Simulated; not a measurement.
# Nb2Pd6, r2SCAN: a self-consistent calculation at fixed positions

Program: an electronic-structure code (development build), plane waves with its own PAW datasets. The cell is strained, with displaced atoms. It was generated, and needn't be a real material.

## Input

Lengths are in Å, energies in eV and positions fractional. Keys for the starting density, mixing and convergence are left out.

```yaml
crystal:
  lattice:
    - [-1.953151, 1.972759, 4.013887]
    - [3.841295, 0.01203, -0.03792]
    - [1.977211, 5.921289, -4.003527]
  atoms:
    - { symbol: Nb, position: [0.020018, 0.018695, 0.015799] }
    - { symbol: Nb, position: [0.437823, 0.979995, 0.522643] }
    - { symbol: Pd, position: [0.102329, 0.222478, 0.595696] }
    - { symbol: Pd, position: [0.616476, 0.23575, 0.099036] }
    - { symbol: Pd, position: [0.345252, 0.68448, 0.894359] }
    - { symbol: Pd, position: [0.865362, 0.725875, 0.369464] }
    - { symbol: Pd, position: [0.232576, 0.558217, 0.244555] }
    - { symbol: Pd, position: [0.809278, 0.558696, 0.729624] }
kpoints:
  mp_grid: { grid: [4, 5, 3], shift: [0.0, 0.0, 0.0] }
magnetization:
  spin_polarized: false
scf:
  occupations: { method: gaussian, width: 0.03 }
  lower_state_search: "off"
hamiltonian:
  pseudopotentials: { kind: paw }
  xc: r2scan
basis:
  ecutwfc: 500
```

## Result

- Free energy: -51042.7582 eV per cell, -6380.3448 eV per atom (its zero depends on the PAW datasets)
- Energy extrapolated to zero smearing: -51042.7578 eV per cell
- Valence electrons: 134
- k-points at the start of the run: 31
- Spin: not polarised

Electrons near each atom are the smooth valence density's integral over a sphere (radii in Å: Nb 1.40, Pd 1.40). The spheres may overlap, only waves up to 11 Å⁻¹ are summed, and the values aren't ionic charges.

| Atom | Electrons |
|---|---|
| Nb 1 | 11.45 |
| Nb 2 | 11.34 |
| Pd 3 | 17.76 |
| Pd 4 | 17.57 |
| Pd 5 | 17.67 |
| Pd 6 | 17.61 |
| Pd 7 | 17.70 |
| Pd 8 | 17.62 |

Long-wave Fourier components of the smooth valence density, as its integral over the cell times exp(-iG·r), in electrons:

| h k l | d, Å | Re | Im |
|---|---|---|---|
| 0 0 1 | 7.069 | 0.07 | -1.84 |
| 1 0 0 | 4.419 | 9.79 | -5.74 |
| 1 0 -1 | 3.992 | -12.7 | -3.90 |
| 1 0 1 | 3.542 | -15.2 | 0.53 |
| 0 0 2 | 3.534 | 0.77 | -6.85 |
| 1 -1 -1 | 3.488 | -12.0 | 0.32 |
| 0 1 0 | 3.435 | -12.5 | 8.33 |
| 1 -1 0 | 3.381 | -4.27 | -2.49 |
| 0 1 1 | 3.372 | -0.91 | -2.44 |
| 1 0 -2 | 2.958 | -8.77 | -5.28 |
| 1 -1 -2 | 2.924 | 7.38 | 0.12 |
| 0 1 -1 | 2.868 | -3.51 | -0.66 |
| 0 1 2 | 2.761 | -7.56 | -21.5 |
| 1 -1 1 | 2.744 | -10.2 | 8.00 |

This state isn't known to be the ground state.
